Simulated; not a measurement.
# Ta2O8Y2, a composed functional: a self-consistent calculation at fixed positions

Program: an electronic-structure code (development build), plane waves with its own PAW datasets. The cell is a known structure type with other elements put in, then strained and with its atoms displaced. It was generated, and needn't be a real material.

## Input

Lengths are in Å, energies in eV and positions fractional. Keys for the starting density, mixing and convergence are left out.

```yaml
crystal:
  lattice:
    - [3.895964, -0.035826, 0.013468]
    - [2.015387, -7.409035, 0.089526]
    - [-0.019247, 0.062884, -5.727841]
  atoms:
    - { symbol: Ta, position: [0.402715, 0.171953, 0.802946] }
    - { symbol: Ta, position: [0.590888, 0.826665, 0.296803] }
    - { symbol: O, position: [0.331475, 0.335496, 0.131174] }
    - { symbol: O, position: [0.665946, 0.656762, 0.624511] }
    - { symbol: O, position: [0.314075, 0.388051, 0.595687] }
    - { symbol: O, position: [0.687224, 0.610863, 0.089262] }
    - { symbol: O, position: [0.920248, 0.172546, 0.750757] }
    - { symbol: O, position: [0.069398, 0.831955, 0.258206] }
    - { symbol: O, position: [0.479401, 0.057932, 0.472352] }
    - { symbol: O, position: [0.533155, 0.943211, 0.971644] }
    - { symbol: "Y", position: [0.177855, 0.662304, 0.851444] }
    - { symbol: "Y", position: [0.831317, 0.343036, 0.352253] }
kpoints:
  mp_grid: { grid: [5, 3, 3], shift: [0.5, 0.5, 0.5] }
magnetization:
  spin_polarized: false
scf:
  occupations: { method: fermi_dirac }
  lower_state_search: "off"
hamiltonian:
  pseudopotentials: { kind: paw }
  xc: { exchange: rpbe, correlation: pbe }
basis:
  ecutwfc: 420
```

## Result

- Free energy: -32170.3034 eV per cell, -2680.8586 eV per atom (its zero depends on the PAW datasets)
- Energy extrapolated to zero smearing: -32170.3034 eV per cell
- Valence electrons: 96
- k-points at the start of the run: 23
- Spin: not polarised

Electrons near each atom are the smooth valence density's integral over a sphere (radii in Å: Ta 1.40, O 0.95, Y 1.40). The spheres may overlap, only waves up to 11 Å⁻¹ are summed, and the values aren't ionic charges.

| Atom | Electrons |
|---|---|
| Ta 1 | 11.68 |
| Ta 2 | 11.74 |
| O 3 | 5.66 |
| O 4 | 5.64 |
| O 5 | 5.74 |
| O 6 | 5.76 |
| O 7 | 5.81 |
| O 8 | 5.82 |
| O 9 | 5.77 |
| O 10 | 5.76 |
| Y 11 | 8.72 |
| Y 12 | 8.71 |

Long-wave Fourier components of the smooth valence density, as the integral over the cell of the density times exp(-iG·r), in electrons:

| h k l | d, Å | Re | Im |
|---|---|---|---|
| 0 1 0 | 7.389 | 1.69 | -0.10 |
| 0 0 1 | 5.727 | 0.00 | -0.02 |
| 0 1 -1 | 4.576 | -10.9 | 5.70 |
| 0 1 1 | 4.479 | 11.5 | 5.34 |
| 1 1 0 | 3.784 | -17.2 | -0.21 |
| 1 0 0 | 3.750 | -17.3 | 0.22 |
| 0 2 0 | 3.694 | -14.6 | 0.01 |
| 1 1 -1 | 3.174 | 6.62 | 3.46 |
| 1 1 1 | 3.140 | -7.35 | 4.52 |
| 1 0 -1 | 3.138 | -9.62 | -4.65 |
| 1 0 1 | 3.136 | 8.90 | -5.04 |
| 0 2 -1 | 3.136 | -26.7 | -5.43 |
| 1 2 0 | 3.083 | -2.33 | 1.59 |
| 0 2 1 | 3.074 | 25.5 | -5.26 |

This state isn't known to be the ground state.
